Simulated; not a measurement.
# Te6Ge2Cr2, PBE: a self-consistent calculation at fixed positions

Program: an electronic-structure code (development build), plane waves with its own PAW datasets. The cell is a crystal's, with a point defect. It was generated, and needn't be a real material.

## Input

Lengths are in Å, energies in eV and positions fractional. Keys for the starting density, mixing and convergence are left out.

```yaml
crystal:
  lattice:
    - [6.775126, -0.009562, 0.021917]
    - [-3.395844, 5.814161, -0.0065]
    - [-3.368388, 1.946394, 6.702175]
  atoms:
    - { symbol: Te, position: [0.906382, 0.714481, 0.751314] }
    - { symbol: Te, position: [0.285397, 0.444075, 0.748393] }
    - { symbol: Te, position: [0.549764, 0.087758, 0.749827] }
    - { symbol: Ge, position: [0.087229, 0.284314, 0.251483] }
    - { symbol: Te, position: [0.724703, 0.559914, 0.253511] }
    - { symbol: Te, position: [0.448259, 0.912309, 0.253563] }
    - { symbol: Cr, position: [0.331129, 0.673069, 0.993181] }
    - { symbol: Cr, position: [0.661451, 0.329453, 0.00625] }
    - { symbol: Ge, position: [0.053223, 0.936829, 0.176408] }
    - { symbol: Te, position: [0.945656, 0.053949, 0.827225] }
kpoints:
  mp_grid: { grid: [3, 3, 3], shift: [0.0, 0.5, 0.0] }
magnetization:
  spin_polarized: false
scf:
  occupations: { method: fermi_dirac }
  lower_state_search: "off"
hamiltonian:
  pseudopotentials: { kind: paw }
  xc: pbe
basis:
  ecutwfc: 420
```

## Result

- Free energy: -57219.3849 eV per cell, -5721.9385 eV per atom (its zero depends on the PAW datasets)
- Energy extrapolated to zero smearing: -57219.1816 eV per cell
- Valence electrons: 152
- k-points at the start of the run: 14
- Spin: not polarised

Electrons near each atom are the smooth valence density's integral over a sphere (radii in Å: Te 1.40, Ge 1.40, Cr 1.40). The spheres may overlap, only waves up to 11 Å⁻¹ are summed, and the values aren't ionic charges.

| Atom | Electrons |
|---|---|
| Te 1 | 14.26 |
| Te 2 | 14.22 |
| Te 3 | 14.18 |
| Ge 4 | 12.70 |
| Te 5 | 14.19 |
| Te 6 | 14.16 |
| Cr 7 | 13.19 |
| Cr 8 | 13.22 |
| Ge 9 | 13.39 |
| Te 10 | 14.60 |

Long-wave Fourier components of the smooth valence density, as the integral over the cell of the density times exp(-iG·r), in electrons:

| h k l | d, Å | Re | Im |
|---|---|---|---|
| 0 0 1 | 6.712 | 36.9 | 2.22 |
| 1 0 0 | 5.623 | 2.78 | 1.14 |
| 1 -1 -1 | 5.619 | 4.24 | -2.42 |
| 0 1 0 | 5.579 | 4.43 | 1.74 |
| 1 -1 0 | 5.075 | 3.44 | -1.47 |
| 1 0 -1 | 5.041 | 1.53 | -0.15 |
| 0 1 1 | 5.035 | 4.82 | 0.54 |
| 1 0 1 | 3.826 | -3.74 | -0.71 |
| 1 -1 -2 | 3.809 | -5.77 | 0.25 |
| 0 1 -1 | 3.801 | -4.97 | 0.21 |
| 2 -1 -1 | 3.388 | 11.9 | 0.84 |
| 1 -2 -1 | 3.366 | 11.3 | -0.33 |
| 1 1 0 | 3.358 | 9.19 | 0.73 |
| 0 0 2 | 3.356 | -53.2 | 1.36 |

This state isn't known to be the ground state. Spin polarisation was switched off, and a magnetic state may lie much lower.
